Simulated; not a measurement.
# Al4Cu2Mg2, PBE: a self-consistent calculation at fixed positions

Program: an electronic-structure code (development build), plane waves with its own PAW datasets. The cell is strained, with displaced atoms. It was generated, and needn't be a real material.

## Input

Lengths are in Å, energies in eV and positions fractional. Keys for the starting density, mixing and convergence are left out.

```yaml
crystal:
  lattice:
    - [3.973135, -0.024635, -0.026543]
    - [2.015013, -4.671401, -0.019904]
    - [0.047132, -0.0102, -7.104699]
  atoms:
    - { symbol: Al, position: [0.335861, 0.312606, 0.959662] }
    - { symbol: Al, position: [0.642015, 0.732835, 0.450318] }
    - { symbol: Al, position: [0.647392, 0.710909, 0.051971] }
    - { symbol: Al, position: [0.349569, 0.294661, 0.564484] }
    - { symbol: Cu, position: [0.781748, 0.434101, 0.752577] }
    - { symbol: Cu, position: [0.213933, 0.568488, 0.243819] }
    - { symbol: Mg, position: [0.055781, 0.883124, 0.755305] }
    - { symbol: Mg, position: [0.950927, 0.127236, 0.242287] }
kpoints:
  mp_grid: { grid: [5, 4, 3], shift: [0.0, 0.5, 0.5] }
magnetization:
  spin_polarized: false
scf:
  occupations: { method: gaussian, width: 0.1991 }
  lower_state_search: "off"
hamiltonian:
  pseudopotentials: { kind: paw }
  xc: pbe
basis:
  ecutwfc: 420
```

## Result

- Free energy: -19249.2690 eV per cell, -2406.1586 eV per atom (its zero depends on the PAW datasets)
- Energy extrapolated to zero smearing: -19249.2477 eV per cell
- Valence electrons: 70
- k-points at the start of the run: 30
- Spin: not polarised

Electrons near each atom are the smooth valence density's integral over a sphere (radii in Å: Al 1.40, Cu 1.40, Mg 1.40). The spheres may overlap, only waves up to 11 Å⁻¹ are summed, and the values aren't ionic charges.

| Atom | Electrons |
|---|---|
| Al 1 | 2.27 |
| Al 2 | 2.14 |
| Al 3 | 2.24 |
| Al 4 | 2.18 |
| Cu 5 | 18.86 |
| Cu 6 | 18.86 |
| Mg 7 | 8.97 |
| Mg 8 | 8.96 |

Long-wave Fourier components of the smooth valence density, as the integral over the cell of the density times exp(-iG·r), in electrons:

| h k l | d, Å | Re | Im |
|---|---|---|---|
| 0 0 1 | 7.104 | 1.85 | 0.06 |
| 0 1 0 | 4.659 | -20.3 | -0.03 |
| 0 1 1 | 3.901 | 3.04 | 0.15 |
| 0 1 -1 | 3.891 | -4.32 | -0.12 |
| 1 1 0 | 3.671 | 17.9 | -0.61 |
| 1 0 0 | 3.638 | 18.9 | -0.32 |
| 0 0 2 | 3.552 | -43.4 | -1.21 |
| 1 1 1 | 3.279 | 23.5 | 0.78 |
| 1 0 1 | 3.253 | -23.3 | -0.84 |
| 1 1 -1 | 3.244 | -21.9 | -0.27 |
| 1 0 -1 | 3.224 | 24.8 | 0.11 |
| 0 1 2 | 2.828 | 15.3 | 0.67 |
| 0 1 -2 | 2.821 | 15.8 | -0.35 |
| 1 1 2 | 2.570 | -16.8 | 0.39 |

This state isn't known to be the ground state.
